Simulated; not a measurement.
# NISr2, r2SCAN: a self-consistent calculation at fixed positions

Program: an electronic-structure code (development build), plane waves with its own PAW datasets. The cell is a known structure type with other elements put in, then strained and with its atoms displaced. It was generated, and needn't be a real material.

## Input

Lengths are in Å, energies in eV and positions fractional. Keys for the starting density, mixing and convergence are left out.

```yaml
crystal:
  lattice:
    - [2.100138, 3.39239, 0.097911]
    - [-2.086893, 3.384743, 0.033757]
    - [0.110507, -2.122867, 6.731321]
  atoms:
    - { symbol: "N", position: [0.513773, 0.523329, 0.499431] }
    - { symbol: I, position: [0.999935, 0.984941, 0.002474] }
    - { symbol: Sr, position: [0.239182, 0.210769, 0.700699] }
    - { symbol: Sr, position: [0.812377, 0.73044, 0.306346] }
kpoints:
  mp_grid: { grid: [5, 5, 3], shift: [0.5, 0.5, 0.5] }
magnetization:
  spin_polarized: false
scf:
  occupations: { method: fermi_dirac, width: 0.0279 }
  lower_state_search: "off"
hamiltonian:
  pseudopotentials: { kind: paw }
  xc: r2scan
basis:
  ecutwfc: 500
```

## Result

- Free energy: -15027.2395 eV per cell, -3756.8099 eV per atom (its zero depends on the PAW datasets)
- Energy extrapolated to zero smearing: -15027.2395 eV per cell
- Valence electrons: 42
- k-points at the start of the run: 38
- Spin: not polarised

Electrons near each atom are the smooth valence density's integral over a sphere (radii in Å: N 1.02, I 1.40, Sr 1.40). The spheres may overlap, only waves up to 11 Å⁻¹ are summed, and the values aren't ionic charges.

| Atom | Electrons |
|---|---|
| N 1 | 4.66 |
| I 2 | 15.34 |
| Sr 3 | 8.15 |
| Sr 4 | 8.18 |

Long-wave Fourier components of the smooth valence density, as its integral over the cell times exp(-iG·r), in electrons:

| h k l | d, Å | Re | Im |
|---|---|---|---|
| 0 0 1 | 6.769 | 4.75 | -0.14 |
| 1 0 0 | 3.540 | 9.97 | -0.04 |
| 0 1 0 | 3.499 | 8.02 | 1.82 |
| 0 0 2 | 3.384 | 6.71 | 0.06 |
| 0 1 -1 | 3.363 | 5.01 | -1.46 |
| 1 1 -1 | 3.319 | 7.53 | 2.16 |
| 1 0 -1 | 3.314 | 4.63 | 1.28 |
| 1 1 0 | 3.251 | 4.74 | -0.07 |
| 1 0 1 | 2.986 | 21.5 | -1.89 |
| 0 1 1 | 2.904 | 21.5 | 1.59 |
| 1 1 -2 | 2.767 | 20.4 | 0.90 |
| 0 1 -2 | 2.684 | 10.4 | 2.63 |
| 1 1 1 | 2.653 | 10.7 | 1.42 |
| 1 0 -2 | 2.617 | 9.08 | 0.19 |

This state isn't known to be the ground state.
